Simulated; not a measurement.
# Rh8Si4, a composed functional: a self-consistent calculation at fixed positions

Program: an electronic-structure code (development build), plane waves with its own PAW datasets. The cell is a known structure type with other elements put in, at an estimated volume. It was generated, and needn't be a real material.

## Input

Lengths are in Å, energies in eV and positions fractional. Keys for the starting density, mixing and convergence are left out.

```yaml
crystal:
  lattice:
    - [5.865672, 0.0, 0.0]
    - [0.0, 4.307265, 0.0]
    - [0.0, 0.0, 8.051771]
  atoms:
    - { symbol: Rh, position: [0.167, 0.25, 0.577] }
    - { symbol: Rh, position: [0.333, 0.75, 0.077] }
    - { symbol: Rh, position: [0.667, 0.25, 0.923] }
    - { symbol: Rh, position: [0.833, 0.75, 0.423] }
    - { symbol: Rh, position: [0.026, 0.25, 0.2] }
    - { symbol: Rh, position: [0.474, 0.75, 0.7] }
    - { symbol: Rh, position: [0.526, 0.25, 0.3] }
    - { symbol: Rh, position: [0.974, 0.75, 0.8] }
    - { symbol: Si, position: [0.73, 0.25, 0.6] }
    - { symbol: Si, position: [0.77, 0.75, 0.1] }
    - { symbol: Si, position: [0.23, 0.25, 0.9] }
    - { symbol: Si, position: [0.27, 0.75, 0.4] }
kpoints:
  mp_grid: { grid: [3, 4, 3], shift: [0.5, 0.5, 0.5] }
magnetization:
  spin_polarized: false
scf:
  occupations: { method: fermi_dirac, width: 0.0318 }
  lower_state_search: "off"
hamiltonian:
  pseudopotentials: { kind: paw }
  xc: { exchange: r2scan, correlation: pbesol }
basis:
  ecutwfc: 500
```

## Result

- Free energy: -53952.4608 eV per cell, -4496.0384 eV per atom (its zero depends on the PAW datasets)
- Energy extrapolated to zero smearing: -53952.4376 eV per cell
- Valence electrons: 152
- k-points at the start of the run: 8
- Spin: not polarised

Electrons near each atom are the smooth valence density's integral over a sphere (radii in Å: Rh 1.40, Si 1.40). The spheres may overlap, only waves up to 11 Å⁻¹ are summed, and the values aren't ionic charges.

| Atom | Electrons |
|---|---|
| Rh 1 | 16.11 |
| Rh 2 | 16.11 |
| Rh 3 | 16.11 |
| Rh 4 | 16.11 |
| Rh 5 | 15.99 |
| Rh 6 | 15.99 |
| Rh 7 | 15.99 |
| Rh 8 | 15.99 |
| Si 9 | 3.20 |
| Si 10 | 3.20 |
| Si 11 | 3.20 |
| Si 12 | 3.20 |

Long-wave Fourier components of the smooth valence density, as its integral over the cell times exp(-iG·r), in electrons:

| h k l | d, Å | Re | Im |
|---|---|---|---|
| 1 0 1 | 4.741 | -6.68 | 0.00 |
| 1 0 -1 | 4.741 | -6.68 | 0.00 |
| 0 0 2 | 4.026 | -10.2 | 0.00 |
| 0 1 1 | 3.798 | -20.4 | 0.00 |
| 0 1 -1 | 3.798 | 20.4 | 0.00 |
| 1 0 2 | 3.319 | -32.6 | 0.00 |
| 1 0 -2 | 3.319 | 32.6 | 0.00 |
| 1 1 1 | 3.188 | 28.4 | 0.00 |
| 1 1 -1 | 3.188 | 28.4 | 0.00 |
| 1 -1 1 | 3.188 | -28.4 | 0.00 |
| 1 -1 -1 | 3.188 | -28.4 | 0.00 |
| 2 0 0 | 2.933 | 15.1 | 0.00 |
| 2 0 1 | 2.756 | 4.33 | 0.00 |
| 2 0 -1 | 2.756 | -4.33 | 0.00 |

This state isn't known to be the ground state.
